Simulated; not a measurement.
# O3PbTi, r2SCAN +U: a self-consistent calculation at fixed positions

Program: an electronic-structure code (development build), plane waves with its own PAW datasets. The cell is strained, with displaced atoms. It was generated, and needn't be a real material.

## Input

Lengths are in Å, energies in eV and positions fractional. Keys for the starting density, mixing and convergence are left out.

```yaml
crystal:
  lattice:
    - [3.94694987, -0.00560175, -0.0047781]
    - [-0.00560175, 3.95112862, 0.00336797]
    - [-0.0050607, 0.00356717, 4.16846282]
  atoms:
    - { symbol: O, position: [0.50507309, 0.00387735, 0.60673248] }
    - { symbol: O, position: [0.99662828, 0.49996281, 0.61504181] }
    - { symbol: O, position: [0.49943793, 0.50196813, 0.13556228] }
    - { symbol: Pb, position: [0.9989505, 0.99826634, 0.0004322] }
    - { symbol: Ti, position: [0.49704607, 0.50054323, 0.52599659] }
kpoints:
  mp_grid: { grid: [5, 5, 4], shift: [0.5, 0.0, 0.5] }
magnetization:
  spin_polarized: true
scf:
  occupations: { method: fermi_dirac }
hamiltonian:
  pseudopotentials: { kind: paw }
  xc: r2scan
  hubbard:
    projectors: all-electron-ortho-atomic
    sites:
      - { species: Ti, l: d, u_eff: 6.8 }
      - { species: O, l: p, u_eff: 2.07 }
basis:
  ecutwfc: 500
```

## Result

- Free energy: -16127.4734 eV per cell, -3225.4947 eV per atom (its zero depends on the PAW datasets)
- Energy extrapolated to zero smearing: -16127.4734 eV per cell
- Valence electrons: 44
- k-points at the start of the run: 50
- Spin: collinear, with every site's spin moment under 0.01 μB

Electrons near each atom are the smooth valence density's integral over a sphere (radii in Å: O 0.95, Pb 1.40, Ti 1.40). The spheres may overlap, only waves up to 11 Å⁻¹ are summed, and the values aren't ionic charges.

| Atom | Electrons |
|---|---|
| O 1 | 5.79 |
| O 2 | 5.79 |
| O 3 | 5.90 |
| Pb 4 | 11.77 |
| Ti 5 | 12.18 |

Long-wave Fourier components of the smooth valence density, as the integral over the cell of the density times exp(-iG·r), in electrons:

| h k l | d, Å | Re | Im |
|---|---|---|---|
| 0 0 1 | 4.168 | -3.57 | 4.14 |
| 0 1 0 | 3.951 | -4.24 | 0.06 |
| 1 0 0 | 3.947 | -4.24 | 0.16 |
| 0 1 1 | 2.870 | 10.9 | 2.21 |
| 1 0 -1 | 2.869 | 11.2 | -2.42 |
| 0 1 -1 | 2.865 | 10.6 | -1.85 |
| 1 0 1 | 2.863 | 10.9 | 2.36 |
| 1 -1 0 | 2.796 | 9.17 | 0.12 |
| 1 1 0 | 2.788 | 9.15 | 0.33 |
| 1 -1 -1 | 2.325 | 8.01 | 6.66 |
| 1 -1 1 | 2.319 | 8.10 | -6.79 |
| 1 1 -1 | 2.318 | 8.15 | 6.59 |
| 1 1 1 | 2.317 | 7.91 | -6.82 |
| 0 0 2 | 2.084 | 9.97 | -11.3 |

This state isn't known to be the ground state.
